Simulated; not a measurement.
# MnNbTe6, a composed functional: a self-consistent calculation at fixed positions

Program: an electronic-structure code (development build), plane waves with its own PAW datasets. The cell is a known structure type with other elements put in, then strained and with its atoms displaced. It was generated, and needn't be a real material.

## Input

Lengths are in Å, energies in eV and positions fractional. Keys for the starting density, mixing and convergence are left out.

```yaml
crystal:
  lattice:
    - [7.197367, -0.006665, 0.007287]
    - [-3.604455, 6.211879, -0.002245]
    - [0.010343, -4.137587, 6.393852]
  atoms:
    - { symbol: Mn, position: [0.474297, 0.998239, 0.515688] }
    - { symbol: Nb, position: [0.989246, 0.997147, 0.995856] }
    - { symbol: Te, position: [0.319729, 0.445518, 0.231159] }
    - { symbol: Te, position: [0.766927, 0.102755, 0.241115] }
    - { symbol: Te, position: [0.124173, 0.874696, 0.246897] }
    - { symbol: Te, position: [0.687202, 0.567463, 0.767326] }
    - { symbol: Te, position: [0.25238, 0.953254, 0.793674] }
    - { symbol: Te, position: [0.873698, 0.121583, 0.744439] }
kpoints:
  mp_grid: { grid: [2, 2, 2], shift: [0, 0, 0] }
magnetization:
  spin_polarized: false
scf:
  occupations: { method: fermi_dirac }
hamiltonian:
  pseudopotentials: { kind: paw }
  xc: { exchange: pbe, correlation: pbe, exx: { coeff: 0.085 } }
basis:
  ecutwfc: 420
```

## Result

The hybrid ran on the mesh above. Its free energy and density were then corrected to a 3×4×3 mesh, by adding the change that a PBE run showed between the two meshes.

- Free energy: -50332.4580 eV per cell, -6291.5573 eV per atom (its zero depends on the PAW datasets)
- Valence electrons: 124
- k-points at the start of the run: 8
- Spin: not polarised

Electrons near each atom are the smooth valence density's integral over a sphere (radii in Å: Mn 1.40, Nb 1.40, Te 1.40). The spheres may overlap, only waves up to 11 Å⁻¹ are summed, and the values aren't ionic charges.

| Atom | Electrons |
|---|---|
| Mn 1 | 14.06 |
| Nb 2 | 11.96 |
| Te 3 | 14.10 |
| Te 4 | 14.06 |
| Te 5 | 13.99 |
| Te 6 | 14.21 |
| Te 7 | 14.12 |
| Te 8 | 14.00 |

Long-wave Fourier components of the smooth valence density, as its integral over the cell times exp(-iG·r), in electrons:

| h k l | d, Å | Re | Im |
|---|---|---|---|
| 0 0 1 | 6.395 | 4.94 | 1.11 |
| 1 -1 0 | 5.924 | 6.09 | -2.37 |
| 1 0 0 | 5.922 | 6.99 | -1.09 |
| 0 1 -1 | 5.906 | 1.49 | -2.67 |
| 1 -1 1 | 5.229 | 38.9 | 1.51 |
| 1 0 -1 | 5.215 | 38.2 | 1.59 |
| 0 1 0 | 5.213 | 40.6 | -2.55 |
| 1 0 1 | 3.802 | 4.79 | -2.31 |
| 1 -1 -1 | 3.798 | 7.46 | -2.60 |
| 0 1 -2 | 3.795 | 10.8 | 1.08 |
| 2 -1 0 | 3.599 | -8.68 | 3.37 |
| 1 -2 1 | 3.591 | 4.15 | 1.98 |
| 1 1 -1 | 3.585 | -18.6 | 7.15 |
| 1 -1 2 | 3.269 | -0.42 | -0.47 |

This state isn't known to be the ground state.
